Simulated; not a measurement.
# Ge4Ba, a composed functional: a self-consistent calculation at fixed positions

Program: an electronic-structure code (development build), plane waves with its own PAW datasets. The cell is a known structure type with other elements put in, at an estimated volume. It was generated, and needn't be a real material.

## Input

Lengths are in Å, energies in eV and positions fractional. Keys for the starting density, mixing and convergence are left out.

```yaml
crystal:
  lattice:
    - [0.0, 4.591679, 0.0]
    - [4.591679, 0.0, 0.0]
    - [2.29584, 2.29584, -5.44255]
  atoms:
    - { symbol: Ge, position: [0.75, 0.25, 0.5] }
    - { symbol: Ge, position: [0.25, 0.75, 0.5] }
    - { symbol: Ge, position: [0.377, 0.377, 0.246] }
    - { symbol: Ge, position: [0.623, 0.623, 0.754] }
    - { symbol: Ba, position: [0.0, 0.0, 0.0] }
kpoints:
  mp_grid: { grid: [4, 4, 4], shift: [0.0, 0.0, 0.5] }
magnetization:
  spin_polarized: false
scf:
  occupations: { method: fermi_dirac }
  lower_state_search: "off"
hamiltonian:
  pseudopotentials: { kind: paw }
  xc: { exchange: slater, correlation: lda }
basis:
  ecutwfc: 420
```

## Result

- Free energy: -22643.9589 eV per cell, -4528.7918 eV per atom (its zero depends on the PAW datasets)
- Energy extrapolated to zero smearing: -22643.9325 eV per cell
- Valence electrons: 66
- k-points at the start of the run: 11
- Spin: not polarised

Electrons near each atom are the smooth valence density's integral over a sphere (radii in Å: Ge 1.40, Ba 1.40). The spheres may overlap, only waves up to 11 Å⁻¹ are summed, and the values aren't ionic charges.

| Atom | Electrons |
|---|---|
| Ge 1 | 12.90 |
| Ge 2 | 12.90 |
| Ge 3 | 12.96 |
| Ge 4 | 12.96 |
| Ba 5 | 7.36 |

Long-wave Fourier components of the smooth valence density, as its integral over the cell times exp(-iG·r), in electrons:

| h k l | d, Å | Re | Im |
|---|---|---|---|
| 0 0 1 | 5.443 | -17.0 | 0.00 |
| 0 1 0 | 4.231 | -10.8 | 0.00 |
| 0 1 1 | 4.231 | -10.8 | 0.00 |
| 1 0 0 | 4.231 | -10.8 | 0.00 |
| 1 0 1 | 4.231 | -10.8 | 0.00 |
| 1 1 1 | 3.247 | 3.86 | 0.00 |
| 1 -1 0 | 3.247 | 3.86 | 0.00 |
| 0 1 2 | 2.847 | 15.8 | 0.00 |
| 0 1 -1 | 2.847 | 15.8 | 0.00 |
| 1 0 -1 | 2.847 | 15.8 | 0.00 |
| 1 0 2 | 2.847 | 15.8 | 0.00 |
| 1 1 0 | 2.788 | 21.9 | 0.00 |
| 1 1 2 | 2.788 | 21.9 | 0.00 |
| 1 -1 1 | 2.788 | 21.9 | 0.00 |

This state isn't known to be the ground state.
